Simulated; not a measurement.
# Pt2Si2La, PBE0: a self-consistent calculation at fixed positions

Program: an electronic-structure code (development build), plane waves with its own PAW datasets. The cell is a known structure type with other elements put in, at an estimated volume. It was generated, and needn't be a real material.

## Input

Lengths are in Å, energies in eV and positions fractional. Keys for the starting density, mixing and convergence are left out.

```yaml
crystal:
  lattice:
    - [0.0, 4.262468, 0.0]
    - [4.262468, 0.0, 0.0]
    - [2.131234, 2.131234, -5.133934]
  atoms:
    - { symbol: Pt, position: [0.75, 0.25, 0.5] }
    - { symbol: Pt, position: [0.25, 0.75, 0.5] }
    - { symbol: Si, position: [0.375, 0.375, 0.25] }
    - { symbol: Si, position: [0.625, 0.625, 0.75] }
    - { symbol: La, position: [0.0, 0.0, 0.0] }
kpoints:
  mp_grid: { grid: [3, 3, 2], shift: [0, 0, 0] }
magnetization:
  spin_polarized: false
scf:
  occupations: { method: cold, width: 0.0159 }
hamiltonian:
  pseudopotentials: { kind: paw }
  xc: pbe0
basis:
  ecutwfc: 420
```

## Result

The hybrid ran on the mesh above. Its free energy and density were then corrected to a 5×5×4 mesh, by adding the change that a PBE run showed between the two meshes.

- Free energy: -32576.6948 eV per cell, -6515.3390 eV per atom (its zero depends on the PAW datasets)
- Valence electrons: 55
- k-points at the start of the run: 8
- Spin: not polarised

Electrons near each atom are the smooth valence density's integral over a sphere (radii in Å: Pt 1.40, Si 1.40, La 1.40). The spheres may overlap, only waves up to 11 Å⁻¹ are summed, and the values aren't ionic charges.

| Atom | Electrons |
|---|---|
| Pt 1 | 17.19 |
| Pt 2 | 17.19 |
| Si 3 | 3.62 |
| Si 4 | 3.62 |
| La 5 | 8.16 |

Long-wave Fourier components of the smooth valence density, as its integral over the cell times exp(-iG·r), in electrons:

| h k l | d, Å | Re | Im |
|---|---|---|---|
| 0 0 1 | 5.134 | -22.6 | 0.00 |
| 0 1 0 | 3.937 | 3.13 | 0.00 |
| 0 1 1 | 3.937 | 3.13 | 0.00 |
| 1 0 0 | 3.937 | 3.13 | 0.00 |
| 1 0 1 | 3.937 | 3.13 | 0.00 |
| 1 1 1 | 3.014 | -15.9 | 0.00 |
| 1 -1 0 | 3.014 | -15.9 | 0.00 |
| 0 1 2 | 2.669 | 4.10 | 0.00 |
| 0 1 -1 | 2.669 | 4.11 | 0.00 |
| 1 0 2 | 2.669 | 4.10 | 0.00 |
| 1 0 -1 | 2.669 | 4.11 | 0.00 |
| 1 1 0 | 2.599 | 21.6 | 0.00 |
| 1 1 2 | 2.599 | 21.6 | 0.00 |
| 1 -1 1 | 2.599 | 21.6 | 0.00 |

This state isn't known to be the ground state.
